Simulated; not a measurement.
# Pb4Na4O6, RPBE: a self-consistent calculation at fixed positions

Program: an electronic-structure code (development build), plane waves with its own PAW datasets. The cell is a known structure type with other elements put in, then strained and with its atoms displaced. It was generated, and needn't be a real material.

## Input

Lengths are in Å, energies in eV and positions fractional. Keys for the starting density, mixing and convergence are left out.

```yaml
crystal:
  lattice:
    - [6.473675, -0.060568, 0.10725]
    - [-0.061942, 6.53638, 0.075972]
    - [-2.932507, 0.094958, 5.638332]
  atoms:
    - { symbol: Pb, position: [0.331487, 0.132366, 0.059589] }
    - { symbol: Pb, position: [0.650888, 0.629259, 0.42226] }
    - { symbol: Pb, position: [0.663878, 0.873483, 0.929365] }
    - { symbol: Pb, position: [0.324717, 0.375193, 0.554173] }
    - { symbol: Na, position: [0.157358, 0.834053, 0.416743] }
    - { symbol: Na, position: [0.844017, 0.350548, 0.091181] }
    - { symbol: Na, position: [0.849071, 0.154111, 0.593538] }
    - { symbol: Na, position: [0.143062, 0.660708, 0.904219] }
    - { symbol: O, position: [0.370558, 0.423673, 0.245097] }
    - { symbol: O, position: [0.636596, 0.935423, 0.25085] }
    - { symbol: O, position: [0.625483, 0.572568, 0.742558] }
    - { symbol: O, position: [0.369356, 0.075256, 0.738563] }
    - { symbol: O, position: [0.990052, 0.00153, 0.000397] }
    - { symbol: O, position: [0.001298, 0.504544, 0.504852] }
kpoints:
  mp_grid: { grid: [3, 3, 3], shift: [0.5, 0.5, 0.0] }
magnetization:
  spin_polarized: false
scf:
  occupations: { method: fermi_dirac }
  lower_state_search: "off"
hamiltonian:
  pseudopotentials: { kind: paw }
  xc: rpbe
basis:
  ecutwfc: 420
```

## Result

- Free energy: -57052.7103 eV per cell, -4075.1936 eV per atom (its zero depends on the PAW datasets)
- Energy extrapolated to zero smearing: -57052.6815 eV per cell
- Valence electrons: 128
- k-points at the start of the run: 14
- Spin: not polarised

Electrons near each atom are the smooth valence density's integral over a sphere (radii in Å: Pb 1.40, Na 1.40, O 0.95). The spheres may overlap, only waves up to 11 Å⁻¹ are summed, and the values aren't ionic charges.

| Atom | Electrons |
|---|---|
| Pb 1 | 12.23 |
| Pb 2 | 12.30 |
| Pb 3 | 12.29 |
| Pb 4 | 12.32 |
| Na 5 | 8.26 |
| Na 6 | 8.24 |
| Na 7 | 8.26 |
| Na 8 | 8.24 |
| O 9 | 5.73 |
| O 10 | 5.68 |
| O 11 | 5.69 |
| O 12 | 5.69 |
| O 13 | 5.65 |
| O 14 | 5.63 |

Long-wave Fourier components of the smooth valence density, as its integral over the cell times exp(-iG·r), in electrons:

| h k l | d, Å | Re | Im |
|---|---|---|---|
| 0 1 0 | 6.534 | -0.55 | 0.24 |
| 1 0 0 | 5.793 | -8.96 | -0.52 |
| 0 0 1 | 5.685 | -0.71 | -0.04 |
| 1 0 -1 | 5.453 | 0.27 | 0.53 |
| 1 -1 0 | 4.348 | 11.5 | 1.43 |
| 0 1 1 | 4.340 | 21.5 | 0.88 |
| 1 1 0 | 4.322 | -11.3 | 1.05 |
| 1 -1 -1 | 4.247 | -6.49 | -0.38 |
| 0 1 -1 | 4.239 | 22.1 | -2.30 |
| 1 1 -1 | 4.129 | -7.71 | 0.42 |
| 1 0 1 | 3.374 | 0.97 | 3.00 |
| 0 2 0 | 3.267 | 9.11 | -0.70 |
| 2 0 -1 | 3.229 | -0.19 | 0.25 |
| 1 0 -2 | 3.173 | 18.1 | -1.42 |

This state isn't known to be the ground state.
